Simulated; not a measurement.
# Sb2Rb2Mn2, PBEsol with spin-orbit coupling: a self-consistent calculation at fixed positions

Program: an electronic-structure code (development build), plane waves with its own PAW datasets. The cell is strained, with displaced atoms. It was generated, and needn't be a real material.

## Input

Lengths are in Å, energies in eV and positions fractional. Keys for the starting density, mixing and convergence are left out.

```yaml
crystal:
  lattice:
    - [4.806936, 0.010453, 0.001153]
    - [0.010453, 4.786006, 0.01294]
    - [0.002062, 0.023143, 8.476243]
  atoms:
    - { symbol: Sb, position: [0.010797, 0.505594, 0.184563] }
    - { symbol: Sb, position: [0.508335, 0.986301, 0.821236] }
    - { symbol: Rb, position: [0.998503, 0.505786, 0.656135] }
    - { symbol: Rb, position: [0.506334, 0.988115, 0.355248] }
    - { symbol: Mn, position: [0.997394, 0.004005, 0.005457] }
    - { symbol: Mn, position: [0.50104, 0.498418, 0.993438] }
kpoints:
  mp_grid: { grid: [4, 4, 2], shift: [0.5, 0.5, 0.0] }
magnetization:
  noncollinear: true
  spin_orbit: true
scf:
  occupations: { method: fermi_dirac }
hamiltonian:
  pseudopotentials: { kind: paw_fr }
  xc: pbesol
basis:
  ecutwfc: 420
```

## Result

- Free energy: -26990.7425 eV per cell, -4498.4571 eV per atom (its zero depends on the PAW datasets)
- Energy extrapolated to zero smearing: -26990.5295 eV per cell
- Valence electrons: 78
- k-points at the start of the run: 16
- Spin: spinor wavefunctions, with every site's spin moment under 0.01 μB

Electrons near each atom are the smooth valence density's integral over a sphere (radii in Å: Sb 1.40, Rb 1.40, Mn 1.40). The spheres may overlap, only waves up to 11 Å⁻¹ are summed, and the values aren't ionic charges.

| Atom | Electrons |
|---|---|
| Sb 1 | 13.09 |
| Sb 2 | 13.12 |
| Rb 3 | 7.47 |
| Rb 4 | 7.46 |
| Mn 5 | 14.02 |
| Mn 6 | 14.03 |

Long-wave Fourier components of the smooth valence density, as the integral over the cell of the density times exp(-iG·r), in electrons:

| h k l | d, Å | Re | Im |
|---|---|---|---|
| 0 0 1 | 8.476 | 30.9 | 0.22 |
| 1 0 0 | 4.807 | -0.01 | 0.42 |
| 0 1 0 | 4.786 | -0.05 | 1.70 |
| 0 0 2 | 4.238 | 5.87 | 0.97 |
| 1 0 1 | 4.182 | -1.12 | -11.8 |
| 1 0 -1 | 4.181 | 1.04 | 11.9 |
| 0 1 1 | 4.177 | -0.32 | 9.78 |
| 0 1 -1 | 4.158 | 0.38 | -10.2 |
| 1 1 0 | 3.399 | -6.95 | 0.58 |
| 1 -1 0 | 3.384 | -6.84 | 2.29 |
| 0 1 2 | 3.182 | 0.57 | 19.5 |
| 1 0 2 | 3.180 | -2.06 | -23.7 |
| 1 0 -2 | 3.178 | -0.13 | 24.3 |
| 0 1 -2 | 3.164 | 1.70 | -21.9 |

A later search on this cell and these settings reached a lower state, so the state above isn't the ground state.
